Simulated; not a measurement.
# ScBr, LDA: a self-consistent calculation at fixed positions

Program: an electronic-structure code (development build), plane waves with its own PAW datasets. The cell is a known structure type with other elements put in, at an estimated volume, with no exact symmetry. It was generated, and needn't be a real material.

## Input

Lengths are in Å, energies in eV and positions fractional. Keys for the starting density, mixing and convergence are left out.

```yaml
crystal:
  lattice:
    - [-0.00339977, 3.22457878, 3.22857194]
    - [3.19708141, 0.0107578, 3.21441437]
    - [3.19908098, 3.21242177, 0.00875723]
  atoms:
    - { symbol: Sc, position: [0.993675, 0.006207, 0.94323] }
    - { symbol: Br, position: [0.505733, 0.492683, 0.468261] }
kpoints:
  mp_grid: { grid: [5, 5, 5], shift: [0.0, 0.0, 0.5] }
magnetization:
  spin_polarized: false
scf:
  occupations: { method: fermi_dirac }
  lower_state_search: "off"
hamiltonian:
  pseudopotentials: { kind: paw }
  xc: lda
basis:
  ecutwfc: 420
```

## Result

- Free energy: -4783.1321 eV per cell, -2391.5661 eV per atom (its zero depends on the PAW datasets)
- Energy extrapolated to zero smearing: -4783.0632 eV per cell
- Valence electrons: 18
- k-points at the start of the run: 63
- Spin: not polarised

Electrons near each atom are the smooth valence density's integral over a sphere (radii in Å: Sc 1.40, Br 1.40). The spheres may overlap, only waves up to 11 Å⁻¹ are summed, and the values aren't ionic charges.

| Atom | Electrons |
|---|---|
| Sc 1 | 9.27 |
| Br 2 | 5.99 |

Long-wave Fourier components of the smooth valence density, as its integral over the cell times exp(-iG·r), in electrons:

| h k l | d, Å | Re | Im |
|---|---|---|---|
| 1 0 0 | 3.718 | 3.43 | 0.44 |
| 1 1 1 | 3.713 | 3.04 | 1.77 |
| 0 0 1 | 3.699 | 3.04 | 1.80 |
| 0 1 0 | 3.696 | 3.42 | -0.47 |
| 1 1 0 | 3.217 | 9.79 | 0.04 |
| 1 0 1 | 3.213 | 9.21 | 3.08 |
| 0 1 1 | 3.200 | 9.31 | 2.83 |
| 2 1 1 | 2.281 | 5.90 | 2.14 |
| 1 0 -1 | 2.271 | 5.97 | -1.84 |
| 1 -1 0 | 2.268 | 6.22 | 0.27 |
| 1 1 2 | 2.267 | 4.93 | 3.74 |
| 1 2 1 | 2.267 | 5.95 | 1.87 |
| 0 1 -1 | 2.265 | 5.83 | -2.09 |
| 2 1 0 | 1.944 | 3.37 | 0.19 |

This state isn't known to be the ground state.
